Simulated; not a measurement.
# NS2I6Sb, PBE: a self-consistent calculation at fixed positions

Program: an electronic-structure code (development build), plane waves with its own PAW datasets. The cell is a known structure type with other elements put in, then strained and with its atoms displaced. It was generated, and needn't be a real material.

## Input

Lengths are in Å, energies in eV and positions fractional. Keys for the starting density, mixing and convergence are left out.

```yaml
crystal:
  lattice:
    - [0.097559, -0.158665, 8.000814]
    - [5.27522, -4.748338, 4.154064]
    - [5.231404, 4.810994, -4.025748]
  atoms:
    - { symbol: "N", position: [0.981524, 0.501519, 0.504894] }
    - { symbol: S, position: [0.179076, 0.313793, 0.675888] }
    - { symbol: S, position: [0.82943, 0.658131, 0.322792] }
    - { symbol: I, position: [0.271993, 0.722593, 0.297273] }
    - { symbol: I, position: [0.709025, 0.310601, 0.710773] }
    - { symbol: Sb, position: [0.013805, 0.992791, 0.012873] }
    - { symbol: I, position: [0.23748, 0.193283, 0.189368] }
    - { symbol: I, position: [0.237455, 0.818577, 0.834658] }
    - { symbol: I, position: [0.762067, 0.179358, 0.179475] }
    - { symbol: I, position: [0.743575, 0.833663, 0.822776] }
kpoints:
  mp_grid: { grid: [3, 3, 3], shift: [0.5, 0.0, 0.5] }
magnetization:
  spin_polarized: false
scf:
  occupations: { method: gaussian, width: 0.0151 }
  lower_state_search: "off"
hamiltonian:
  pseudopotentials: { kind: paw }
  xc: pbe
basis:
  ecutwfc: 420
```

## Result

- Free energy: -53746.7921 eV per cell, -5374.6792 eV per atom (its zero depends on the PAW datasets)
- Energy extrapolated to zero smearing: -53746.7921 eV per cell
- Valence electrons: 134
- k-points at the start of the run: 14
- Spin: not polarised

Electrons near each atom are the smooth valence density's integral over a sphere (radii in Å: N 1.02, S 1.32, I 1.40, Sb 1.40). The spheres may overlap, only waves up to 11 Å⁻¹ are summed, and the values aren't ionic charges.

| Atom | Electrons |
|---|---|
| N 1 | 4.95 |
| S 2 | 5.26 |
| S 3 | 5.45 |
| I 4 | 15.13 |
| I 5 | 15.05 |
| Sb 6 | 13.23 |
| I 7 | 15.08 |
| I 8 | 15.15 |
| I 9 | 15.13 |
| I 10 | 15.08 |

Long-wave Fourier components of the smooth valence density, as its integral over the cell times exp(-iG·r), in electrons:

| h k l | d, Å | Re | Im |
|---|---|---|---|
| 0 0 1 | 7.046 | 22.6 | -1.82 |
| 0 1 0 | 6.960 | 21.4 | -0.04 |
| 1 1 0 | 6.439 | 29.6 | -2.03 |
| 1 0 -1 | 6.287 | 30.5 | 3.58 |
| 1 1 -1 | 6.209 | 16.4 | 1.79 |
| 1 0 0 | 5.974 | 18.4 | -0.93 |
| 0 1 1 | 5.252 | 17.7 | -0.57 |
| 0 1 -1 | 4.697 | 41.3 | 3.15 |
| 1 2 0 | 4.032 | 7.70 | 4.62 |
| 2 1 -1 | 3.997 | -3.25 | -1.44 |
| 1 1 1 | 3.997 | 12.1 | 0.06 |
| 1 0 -2 | 3.988 | 5.53 | 0.93 |
| 1 -1 -1 | 3.894 | 9.94 | 1.22 |
| 1 2 -1 | 3.839 | -7.68 | 6.27 |

This state isn't known to be the ground state.
